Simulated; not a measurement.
# Ca4GeHgCu2, HSE06: a self-consistent calculation at fixed positions

Program: an electronic-structure code (development build), plane waves with its own PAW datasets. The cell is a known structure type with other elements put in, at an estimated volume. It was generated, and needn't be a real material.

## Input

Lengths are in Å, energies in eV and positions fractional. Keys for the starting density, mixing and convergence are left out.

```yaml
crystal:
  lattice:
    - [0.0, 5.690527, 0.0]
    - [5.690527, 0.0, 0.0]
    - [2.845263, 2.845263, -5.466371]
  atoms:
    - { symbol: Ca, position: [0.4, 0.4, 0.7358] }
    - { symbol: Ca, position: [0.6, 0.1358, 0.2642] }
    - { symbol: Ca, position: [0.8642, 0.8642, 0.7358] }
    - { symbol: Ca, position: [0.1358, 0.6, 0.2642] }
    - { symbol: Ge, position: [0.5, 0.5, 0.0] }
    - { symbol: Hg, position: [0.0, 0.0, 0.0] }
    - { symbol: Cu, position: [0.75, 0.25, 0.5] }
    - { symbol: Cu, position: [0.25, 0.75, 0.5] }
kpoints:
  mp_grid: { grid: [2, 2, 2], shift: [0, 0, 0] }
magnetization:
  spin_polarized: false
scf:
  occupations: { method: methfessel_paxton, width: 0.103 }
hamiltonian:
  pseudopotentials: { kind: paw }
  xc: hse06
basis:
  ecutwfc: 420
```

## Result

The hybrid ran on the mesh above. Its free energy and density were then corrected to a 4×4×4 mesh, by adding the change that a PBE run showed between the two meshes.

- Free energy: -38620.9520 eV per cell, -4827.6190 eV per atom (its zero depends on the PAW datasets)
- Valence electrons: 112
- k-points at the start of the run: 4
- Spin: not polarised

Electrons near each atom are the smooth valence density's integral over a sphere (radii in Å: Ca 1.40, Ge 1.40, Hg 1.40, Cu 1.40). The spheres may overlap, only waves up to 11 Å⁻¹ are summed, and the values aren't ionic charges.

| Atom | Electrons |
|---|---|
| Ca 1 | 8.91 |
| Ca 2 | 8.91 |
| Ca 3 | 8.91 |
| Ca 4 | 8.91 |
| Ge 5 | 13.43 |
| Hg 6 | 18.77 |
| Cu 7 | 18.70 |
| Cu 8 | 18.70 |

Long-wave Fourier components of the smooth valence density, as its integral over the cell times exp(-iG·r), in electrons:

| h k l | d, Å | Re | Im |
|---|---|---|---|
| 0 0 1 | 5.466 | -8.15 | 0.00 |
| 1 0 1 | 5.048 | 2.08 | 0.00 |
| 0 1 0 | 5.048 | 2.08 | 0.00 |
| 0 1 1 | 5.048 | 2.08 | 0.00 |
| 1 0 0 | 5.048 | 2.08 | 0.00 |
| 1 1 1 | 4.024 | -5.72 | 0.00 |
| 1 -1 0 | 4.024 | -5.72 | 0.00 |
| 1 1 0 | 3.240 | 53.8 | 23.3 |
| 1 1 2 | 3.240 | 53.8 | -23.3 |
| 1 -1 1 | 3.240 | 53.8 | 23.3 |
| 1 -1 -1 | 3.240 | 53.8 | -23.3 |
| 0 1 2 | 3.069 | 4.81 | 0.00 |
| 0 1 -1 | 3.069 | 4.81 | 0.00 |
| 1 0 2 | 3.069 | 4.81 | 0.00 |

This state isn't known to be the ground state.
